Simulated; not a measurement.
# InP, PBE: a self-consistent calculation at fixed positions

Program: an electronic-structure code (development build), plane waves with its own PAW datasets. The cell is a known structure type with other elements put in, at an estimated volume. It was generated, and needn't be a real material.

## Input

Lengths are in Å, energies in eV and positions fractional. Keys for the starting density, mixing and convergence are left out.

```yaml
crystal:
  lattice:
    - [0.0, 2.919598, 2.919598]
    - [2.919598, 0.0, 2.919598]
    - [2.919598, 2.919598, 0.0]
  atoms:
    - { symbol: In, position: [0.0, 0.0, 0.0] }
    - { symbol: P, position: [0.25, 0.25, 0.25] }
kpoints:
  mp_grid: { grid: [5, 5, 5], shift: [0.0, 0.0, 0.0] }
magnetization:
  spin_polarized: false
scf:
  occupations: { method: fermi_dirac }
  lower_state_search: "off"
hamiltonian:
  pseudopotentials: { kind: paw }
  xc: pbe
basis:
  ecutwfc: 420
```

## Result

- Free energy: -6353.9345 eV per cell, -3176.9672 eV per atom (its zero depends on the PAW datasets)
- Energy extrapolated to zero smearing: -6353.9342 eV per cell
- Valence electrons: 18
- k-points at the start of the run: 10
- Spin: not polarised

Electrons near each atom are the smooth valence density's integral over a sphere (radii in Å: In 1.40, P 1.39). The spheres may overlap, only waves up to 11 Å⁻¹ are summed, and the values aren't ionic charges.

| Atom | Electrons |
|---|---|
| In 1 | 11.60 |
| P 2 | 4.62 |

Long-wave Fourier components of the smooth valence density, as its integral over the cell times exp(-iG·r), in electrons:

| h k l | d, Å | Re | Im |
|---|---|---|---|
| 0 0 1 | 3.371 | 8.28 | -2.31 |
| 0 1 0 | 3.371 | 8.28 | -2.31 |
| 1 0 0 | 3.371 | 8.28 | -2.31 |
| 1 1 1 | 3.371 | 8.28 | 2.31 |
| 0 1 1 | 2.920 | 5.68 | 0.00 |
| 1 0 1 | 2.920 | 5.68 | 0.00 |
| 1 1 0 | 2.920 | 5.68 | 0.00 |
| 0 1 -1 | 2.064 | 5.36 | 0.00 |
| 1 0 -1 | 2.064 | 5.36 | 0.00 |
| 1 1 2 | 2.064 | 5.36 | 0.00 |
| 1 -1 0 | 2.064 | 5.36 | 0.00 |
| 1 2 1 | 2.064 | 5.36 | 0.00 |
| 2 1 1 | 2.064 | 5.36 | 0.00 |
| 0 1 2 | 1.761 | 3.84 | -0.03 |

This state isn't known to be the ground state.
